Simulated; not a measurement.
# Ru4V2Te4, HSE06: a self-consistent calculation at fixed positions

Program: an electronic-structure code (development build), plane waves with its own PAW datasets. The cell is a known structure type with other elements put in, at an estimated volume. It was generated, and needn't be a real material.

## Input

Lengths are in Å, energies in eV and positions fractional. Keys for the starting density, mixing and convergence are left out.

```yaml
crystal:
  lattice:
    - [3.715522, 0.0, 0.0]
    - [1.857761, -6.043257, 0.0]
    - [0.0, 0.0, -9.111752]
  atoms:
    - { symbol: Ru, position: [0.142, 0.716, 0.931] }
    - { symbol: Ru, position: [0.858, 0.284, 0.431] }
    - { symbol: Ru, position: [0.858, 0.284, 0.069] }
    - { symbol: Ru, position: [0.142, 0.716, 0.569] }
    - { symbol: V, position: [0.406, 0.188, 0.75] }
    - { symbol: V, position: [0.594, 0.812, 0.25] }
    - { symbol: Te, position: [0.755, 0.49, 0.75] }
    - { symbol: Te, position: [0.245, 0.51, 0.25] }
    - { symbol: Te, position: [0.5, 0.0, 0.0] }
    - { symbol: Te, position: [0.5, 0.0, 0.5] }
kpoints:
  mp_grid: { grid: [3, 2, 1], shift: [0, 0, 0] }
magnetization:
  spin_polarized: false
scf:
  occupations: { method: fermi_dirac, width: 0.0269 }
hamiltonian:
  pseudopotentials: { kind: paw }
  xc: hse06
basis:
  ecutwfc: 420
```

## Result

The hybrid ran on the mesh above. Its free energy and density were then corrected to a 5×3×2 mesh, by adding the change that a PBE run showed between the two meshes.

- Free energy: -57274.0003 eV per cell, -5727.4000 eV per atom (its zero depends on the PAW datasets)
- Valence electrons: 154
- k-points at the start of the run: 4
- Spin: not polarised

Electrons near each atom are the smooth valence density's integral over a sphere (radii in Å: Ru 1.40, V 1.40, Te 1.40). The spheres may overlap, only waves up to 11 Å⁻¹ are summed, and the values aren't ionic charges.

| Atom | Electrons |
|---|---|
| Ru 1 | 15.04 |
| Ru 2 | 15.04 |
| Ru 3 | 15.04 |
| Ru 4 | 15.04 |
| V 5 | 12.12 |
| V 6 | 12.12 |
| Te 7 | 14.21 |
| Te 8 | 14.21 |
| Te 9 | 14.47 |
| Te 10 | 14.47 |

Long-wave Fourier components of the smooth valence density, as its integral over the cell times exp(-iG·r), in electrons:

| h k l | d, Å | Re | Im |
|---|---|---|---|
| 0 1 0 | 6.043 | -3.08 | 0.00 |
| 0 1 1 | 5.036 | -0.18 | 0.00 |
| 0 1 -1 | 5.036 | 0.18 | 0.00 |
| 0 0 2 | 4.556 | 12.2 | 0.00 |
| 0 1 2 | 3.638 | 29.9 | 0.00 |
| 0 1 -2 | 3.638 | 29.9 | 0.00 |
| 1 0 0 | 3.551 | -8.07 | 0.00 |
| 1 1 0 | 3.551 | -8.06 | 0.00 |
| 1 0 1 | 3.309 | 3.47 | 0.00 |
| 1 0 -1 | 3.309 | -3.47 | 0.00 |
| 1 1 1 | 3.309 | -3.46 | 0.00 |
| 1 1 -1 | 3.309 | 3.46 | 0.00 |
| 0 2 0 | 3.022 | -10.1 | 0.00 |
| 0 2 1 | 2.868 | 15.2 | 0.00 |

This state isn't known to be the ground state.
